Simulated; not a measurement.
# Ca4Cd2As4, a composed functional: a self-consistent calculation at fixed positions

Program: an electronic-structure code (development build), plane waves with its own PAW datasets. The cell is strained, with displaced atoms. It was generated, and needn't be a real material.

## Input

Lengths are in Å, energies in eV and positions fractional. Keys for the starting density, mixing and convergence are left out.

```yaml
crystal:
  lattice:
    - [4.513777, 0.016892, 0.015761]
    - [2.224589, -8.459838, 0.095571]
    - [-0.026078, 0.075882, -7.199396]
  atoms:
    - { symbol: Ca, position: [0.309253, 0.400757, 0.431524] }
    - { symbol: Ca, position: [0.708545, 0.625117, 0.953258] }
    - { symbol: Ca, position: [0.485407, 0.068311, 0.788865] }
    - { symbol: Ca, position: [0.538236, 0.93802, 0.258585] }
    - { symbol: Cd, position: [0.113367, 0.770581, 0.615734] }
    - { symbol: Cd, position: [0.914297, 0.187343, 0.096645] }
    - { symbol: As, position: [0.025662, 0.875535, 0.996184] }
    - { symbol: As, position: [0.92132, 0.131482, 0.482205] }
    - { symbol: As, position: [0.292262, 0.359733, 0.986574] }
    - { symbol: As, position: [0.673685, 0.646658, 0.509937] }
kpoints:
  mp_grid: { grid: [4, 2, 3], shift: [0.5, 0.5, 0.5] }
magnetization:
  spin_polarized: false
scf:
  occupations: { method: fermi_dirac }
  lower_state_search: "off"
hamiltonian:
  pseudopotentials: { kind: paw }
  xc: { exchange: r2scan, correlation: pbe }
basis:
  ecutwfc: 500
```

## Result

- Free energy: -43289.3052 eV per cell, -4328.9305 eV per atom (its zero depends on the PAW datasets)
- Energy extrapolated to zero smearing: -43289.3051 eV per cell
- Valence electrons: 140
- k-points at the start of the run: 12
- Spin: not polarised

Electrons near each atom are the smooth valence density's integral over a sphere (radii in Å: Ca 1.40, Cd 1.40, As 1.40). The spheres may overlap, only waves up to 11 Å⁻¹ are summed, and the values aren't ionic charges.

| Atom | Electrons |
|---|---|
| Ca 1 | 8.28 |
| Ca 2 | 8.31 |
| Ca 3 | 8.39 |
| Ca 4 | 8.40 |
| Cd 5 | 18.74 |
| Cd 6 | 18.73 |
| As 7 | 14.19 |
| As 8 | 14.04 |
| As 9 | 14.08 |
| As 10 | 14.16 |

Long-wave Fourier components of the smooth valence density, as its integral over the cell times exp(-iG·r), in electrons:

| h k l | d, Å | Re | Im |
|---|---|---|---|
| 0 1 0 | 8.467 | 14.6 | 1.90 |
| 0 0 1 | 7.198 | 3.42 | 1.21 |
| 0 1 -1 | 5.542 | 24.8 | -15.7 |
| 0 1 1 | 5.428 | -13.4 | -22.8 |
| 1 0 0 | 4.370 | 22.0 | 1.99 |
| 1 1 0 | 4.353 | 15.3 | 5.30 |
| 0 2 0 | 4.233 | -21.6 | -7.70 |
| 1 1 -1 | 3.745 | 6.94 | 5.91 |
| 1 0 -1 | 3.738 | -4.67 | -2.81 |
| 1 0 1 | 3.733 | 14.8 | -4.25 |
| 1 1 1 | 3.705 | -15.8 | 3.67 |
| 0 2 -1 | 3.683 | -0.32 | 25.5 |
| 0 2 1 | 3.616 | 6.08 | 14.8 |
| 0 0 2 | 3.599 | 49.1 | -13.3 |

This state isn't known to be the ground state.
